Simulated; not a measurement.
# Cu2F2S4, PBE with spin-orbit coupling: a self-consistent calculation at fixed positions

Program: an electronic-structure code (development build), plane waves with its own PAW datasets. The cell is a known structure type with other elements put in, then strained and with its atoms displaced. It was generated, and needn't be a real material.

## Input

Lengths are in Å, energies in eV and positions fractional. Keys for the starting density, mixing and convergence are left out.

```yaml
crystal:
  lattice:
    - [0.006506, 5.057552, -0.00561]
    - [5.063258, 0.006506, 0.004282]
    - [2.530688, 2.537523, -4.940248]
  atoms:
    - { symbol: Cu, position: [0.996302, 0.074068, 0.957393], spin: 1, spin_axis: [0.41465, 0.41577, -0.80945] }
    - { symbol: Cu, position: [0.745781, 0.241915, 0.500586], spin: 1, spin_axis: [0.41465, 0.41577, -0.80945] }
    - { symbol: F, position: [0.477248, 0.428948, 0.040663] }
    - { symbol: F, position: [0.251189, 0.750432, 0.533705] }
    - { symbol: S, position: [0.423681, 0.36662, 0.740935] }
    - { symbol: S, position: [0.677471, 0.161236, 0.221823] }
    - { symbol: S, position: [0.869794, 0.867993, 0.756629] }
    - { symbol: S, position: [0.148064, 0.62136, 0.250053] }
kpoints:
  mp_grid: { grid: [4, 4, 4], shift: [0.0, 0.0, 0.5] }
magnetization:
  noncollinear: true
  spin_orbit: true
scf:
  occupations: { method: fermi_dirac, width: 0.1443 }
hamiltonian:
  pseudopotentials: { kind: paw_fr }
  xc: pbe
basis:
  ecutwfc: 420
```

## Result

- Free energy: -18467.7464 eV per cell, -2308.4683 eV per atom (its zero depends on the PAW datasets)
- Energy extrapolated to zero smearing: -18467.5432 eV per cell
- Valence electrons: 76
- k-points at the start of the run: 64
- Spin: spinor wavefunctions, with every site's spin moment under 0.01 μB

Electrons near each atom are the smooth valence density's integral over a sphere (radii in Å: Cu 1.40, F 0.96, S 1.32). The spheres may overlap, only waves up to 11 Å⁻¹ are summed, and the values aren't ionic charges.

| Atom | Electrons |
|---|---|
| Cu 1 | 19.29 |
| Cu 2 | 19.47 |
| F 3 | 6.63 |
| F 4 | 6.58 |
| S 5 | 5.47 |
| S 6 | 5.68 |
| S 7 | 5.25 |
| S 8 | 5.06 |

Long-wave Fourier components of the smooth valence density, as its integral over the cell times exp(-iG·r), in electrons:

| h k l | d, Å | Re | Im |
|---|---|---|---|
| 0 0 1 | 4.940 | -0.04 | 4.35 |
| 0 1 0 | 4.509 | 9.40 | -21.1 |
| 1 0 1 | 4.506 | 10.8 | -5.71 |
| 0 1 1 | 4.503 | 8.26 | 6.67 |
| 1 0 0 | 4.498 | 9.87 | 11.4 |
| 1 1 1 | 3.583 | -0.62 | -1.77 |
| 1 -1 0 | 3.574 | -2.29 | 5.74 |
| 1 1 2 | 2.901 | 37.3 | -8.94 |
| 1 1 0 | 2.900 | 38.6 | 6.74 |
| 1 -1 1 | 2.899 | 35.3 | 14.9 |
| 1 -1 -1 | 2.892 | 36.6 | -5.51 |
| 0 1 -1 | 2.763 | 7.42 | -4.28 |
| 1 0 2 | 2.762 | 5.21 | 18.4 |
| 0 1 2 | 2.758 | 11.0 | -7.87 |

This state isn't known to be the ground state.
